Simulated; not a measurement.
# Br6Ir2, r2SCAN: a self-consistent calculation at fixed positions

Program: an electronic-structure code (development build), plane waves with its own PAW datasets. The cell is strained, with displaced atoms. It was generated, and needn't be a real material.

## Input

Lengths are in Å, energies in eV and positions fractional. Keys for the starting density, mixing and convergence are left out.

```yaml
crystal:
  lattice:
    - [6.400904, 0.036268, -0.084327]
    - [3.168847, -5.467205, -0.159601]
    - [2.145629, -0.116759, -6.227846]
  atoms:
    - { symbol: Br, position: [0.413351, 0.657692, 0.229376] }
    - { symbol: Br, position: [0.91138, 0.668858, 0.792394] }
    - { symbol: Br, position: [0.587897, 0.342925, 0.773694] }
    - { symbol: Br, position: [0.08651, 0.376941, 0.236715] }
    - { symbol: Ir, position: [0.185028, 0.657749, 0.002846] }
    - { symbol: Ir, position: [0.851117, 0.334109, 0.985068] }
    - { symbol: Br, position: [0.26375, 0.989094, 0.778284] }
    - { symbol: Br, position: [0.766624, 0.979111, 0.229719] }
kpoints:
  mp_grid: { grid: [4, 4, 3], shift: [0.0, 0.0, 0.0] }
magnetization:
  spin_polarized: false
scf:
  occupations: { method: fermi_dirac }
  lower_state_search: "off"
hamiltonian:
  pseudopotentials: { kind: paw }
  xc: r2scan
basis:
  ecutwfc: 500
```

## Result

- Free energy: -40656.9587 eV per cell, -5082.1198 eV per atom (its zero depends on the PAW datasets)
- Energy extrapolated to zero smearing: -40656.9582 eV per cell
- Valence electrons: 76
- k-points at the start of the run: 26
- Spin: not polarised

Electrons near each atom are the smooth valence density's integral over a sphere (radii in Å: Br 1.40, Ir 1.40). The spheres may overlap, only waves up to 11 Å⁻¹ are summed, and the values aren't ionic charges.

| Atom | Electrons |
|---|---|
| Br 1 | 6.14 |
| Br 2 | 6.23 |
| Br 3 | 6.13 |
| Br 4 | 6.25 |
| Ir 5 | 16.13 |
| Ir 6 | 15.81 |
| Br 7 | 6.15 |
| Br 8 | 6.08 |

Long-wave Fourier components of the smooth valence density, as the integral over the cell of the density times exp(-iG·r), in electrons:

| h k l | d, Å | Re | Im |
|---|---|---|---|
| 0 0 1 | 6.195 | 34.7 | 0.84 |
| 0 1 0 | 5.481 | -16.5 | 1.63 |
| 1 0 0 | 5.335 | 14.0 | -1.52 |
| 1 1 0 | 5.224 | 12.7 | 0.11 |
| 1 1 1 | 4.806 | 15.9 | 0.29 |
| 1 0 1 | 4.752 | 11.8 | -1.67 |
| 0 1 1 | 4.194 | -11.3 | 1.06 |
| 0 1 -1 | 4.021 | -14.9 | -0.03 |
| 1 0 -1 | 3.578 | 12.8 | -0.92 |
| 1 1 -1 | 3.490 | 7.52 | -1.45 |
| 2 1 1 | 3.162 | 18.2 | -3.27 |
| 1 -1 0 | 3.159 | -20.8 | 2.70 |
| 1 1 2 | 3.130 | 12.0 | -1.45 |
| 0 0 2 | 3.097 | 3.44 | 2.94 |

This state isn't known to be the ground state.
